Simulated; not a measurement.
# SrSb2O6, a composed functional: a self-consistent calculation at fixed positions

Program: an electronic-structure code (development build), plane waves with its own PAW datasets. The cell is strained, with displaced atoms. It was generated, and needn't be a real material.

## Input

Lengths are in Å, energies in eV and positions fractional. Keys for the starting density, mixing and convergence are left out.

```yaml
crystal:
  lattice:
    - [2.676887, 4.583201, 0.002558]
    - [-2.702792, 4.598157, 0.009461]
    - [-0.007026, 0.007063, 5.418723]
  atoms:
    - { symbol: Sr, position: [0.022, 0.989951, 0.988885] }
    - { symbol: Sb, position: [0.349478, 0.309594, 0.492834] }
    - { symbol: Sb, position: [0.647638, 0.685857, 0.505434] }
    - { symbol: O, position: [0.391309, 0.607272, 0.278514] }
    - { symbol: O, position: [0.98561, 0.3768, 0.325624] }
    - { symbol: O, position: [0.631753, 0.985362, 0.301945] }
    - { symbol: O, position: [0.997617, 0.622429, 0.691246] }
    - { symbol: O, position: [0.623537, 0.381932, 0.695186] }
    - { symbol: O, position: [0.372576, 0.994977, 0.708496] }
kpoints:
  mp_grid: { grid: [2, 2, 2], shift: [0, 0, 0] }
magnetization:
  spin_polarized: false
scf:
  occupations: { method: gaussian, width: 0.2768 }
hamiltonian:
  pseudopotentials: { kind: paw }
  xc:
    exchange: hjs_pbesol
    correlation: pbesol
    exx: { coeff: 0.314, omega: 0.217 }
basis:
  ecutwfc: 420
```

## Result

The hybrid ran on the mesh above. Its free energy and density were then corrected to a 4×4×4 mesh, by adding the change that a PBEsol run showed between the two meshes.

- Free energy: -19772.4409 eV per cell, -2196.9379 eV per atom (its zero depends on the PAW datasets)
- Valence electrons: 76
- k-points at the start of the run: 8
- Spin: not polarised

Electrons near each atom are the smooth valence density's integral over a sphere (radii in Å: Sr 1.40, Sb 1.40, O 0.95). The spheres may overlap, only waves up to 11 Å⁻¹ are summed, and the values aren't ionic charges.

| Atom | Electrons |
|---|---|
| Sr 1 | 7.96 |
| Sb 2 | 13.79 |
| Sb 3 | 14.13 |
| O 4 | 5.74 |
| O 5 | 5.78 |
| O 6 | 5.84 |
| O 7 | 5.76 |
| O 8 | 5.78 |
| O 9 | 5.83 |

Long-wave Fourier components of the smooth valence density, as its integral over the cell times exp(-iG·r), in electrons:

| h k l | d, Å | Re | Im |
|---|---|---|---|
| 0 0 1 | 5.419 | -27.4 | 0.50 |
| 0 1 0 | 4.653 | -7.10 | 0.70 |
| 1 0 0 | 4.630 | -11.2 | 0.01 |
| 1 1 0 | 4.591 | -9.23 | -1.70 |
| 0 1 1 | 3.536 | 14.2 | 1.92 |
| 0 1 -1 | 3.524 | 15.3 | 0.45 |
| 1 0 -1 | 3.522 | 16.4 | -2.72 |
| 1 0 1 | 3.519 | 16.9 | -0.78 |
| 1 1 1 | 3.507 | 18.7 | 0.23 |
| 1 1 -1 | 3.498 | 16.7 | 0.29 |
| 0 0 2 | 2.709 | 0.39 | 0.60 |
| 1 -1 0 | 2.690 | 8.65 | -0.87 |
| 1 2 0 | 2.667 | 6.94 | -0.30 |
| 2 1 0 | 2.654 | 7.79 | -0.57 |

This state isn't known to be the ground state.
